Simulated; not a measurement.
# ScAuAl4Sb4, r2SCAN: a self-consistent calculation at fixed positions

Program: an electronic-structure code (development build), plane waves with its own PAW datasets. The cell is a stack of two films. It was generated, and needn't be a real material.

## Input

Lengths are in Å, energies in eV and positions fractional. Keys for the starting density, mixing and convergence are left out.

```yaml
crystal:
  lattice:
    - [3.931214, -0.035033, -0.078352]
    - [0.035033, -3.862061, 0.007902]
    - [-0.376753, -0.037998, 18.885219]
  atoms:
    - { symbol: Sc, position: [0.836497, 0.520874, 0.103606] }
    - { symbol: Au, position: [0.351941, 0.073217, 0.034279] }
    - { symbol: Al, position: [0.461515, 0.610189, 0.309696] }
    - { symbol: Al, position: [0.953613, 0.082295, 0.517439] }
    - { symbol: Al, position: [0.504023, 0.609705, 0.725448] }
    - { symbol: Al, position: [0.954737, 0.07661, 0.93796] }
    - { symbol: Sb, position: [0.479627, 0.094363, 0.200315] }
    - { symbol: Sb, position: [0.978114, 0.57976, 0.42009] }
    - { symbol: Sb, position: [0.493446, 0.082036, 0.608977] }
    - { symbol: Sb, position: [0.99991, 0.588203, 0.823175] }
kpoints:
  mp_grid: { grid: [5, 5, 1], shift: [0.0, 0.5, 0.0] }
magnetization:
  spin_polarized: false
scf:
  occupations: { method: fermi_dirac }
  lower_state_search: "off"
hamiltonian:
  pseudopotentials: { kind: paw }
  xc: r2scan
basis:
  ecutwfc: 500
```

## Result

- Free energy: -43461.4531 eV per cell, -4346.1453 eV per atom (its zero depends on the PAW datasets)
- Energy extrapolated to zero smearing: -43461.3450 eV per cell
- Valence electrons: 102
- k-points at the start of the run: 13
- Spin: not polarised

Electrons near each atom are the smooth valence density's integral over a sphere (radii in Å: Sc 1.40, Au 1.40, Al 1.40, Sb 1.40). The spheres may overlap, only waves up to 11 Å⁻¹ are summed, and the values aren't ionic charges.

| Atom | Electrons |
|---|---|
| Sc 1 | 9.30 |
| Au 2 | 17.92 |
| Al 3 | 1.77 |
| Al 4 | 2.09 |
| Al 5 | 1.84 |
| Al 6 | 1.91 |
| Sb 7 | 13.14 |
| Sb 8 | 13.18 |
| Sb 9 | 13.20 |
| Sb 10 | 13.15 |

Long-wave Fourier components of the smooth valence density, as its integral over the cell times exp(-iG·r), in electrons:

| h k l | d, Å | Re | Im |
|---|---|---|---|
| 0 0 1 | 18.874 | 11.9 | -7.56 |
| 0 0 2 | 9.437 | 9.55 | -14.1 |
| 0 0 3 | 6.291 | -6.50 | -13.5 |
| 0 0 4 | 4.718 | -9.62 | -9.91 |
| 1 0 0 | 3.928 | -4.63 | -4.90 |
| 1 0 -1 | 3.877 | -5.08 | -15.0 |
| 0 1 0 | 3.862 | 5.14 | -5.52 |
| 1 0 1 | 3.816 | -3.51 | 0.39 |
| 0 1 1 | 3.787 | 0.89 | -9.27 |
| 0 1 -1 | 3.780 | 11.8 | -1.33 |
| 0 0 5 | 3.775 | 33.7 | -25.3 |
| 1 0 -2 | 3.679 | 2.98 | -39.0 |
| 0 1 2 | 3.580 | -11.5 | -29.8 |
| 1 0 2 | 3.576 | 0.94 | 26.3 |

This state isn't known to be the ground state.
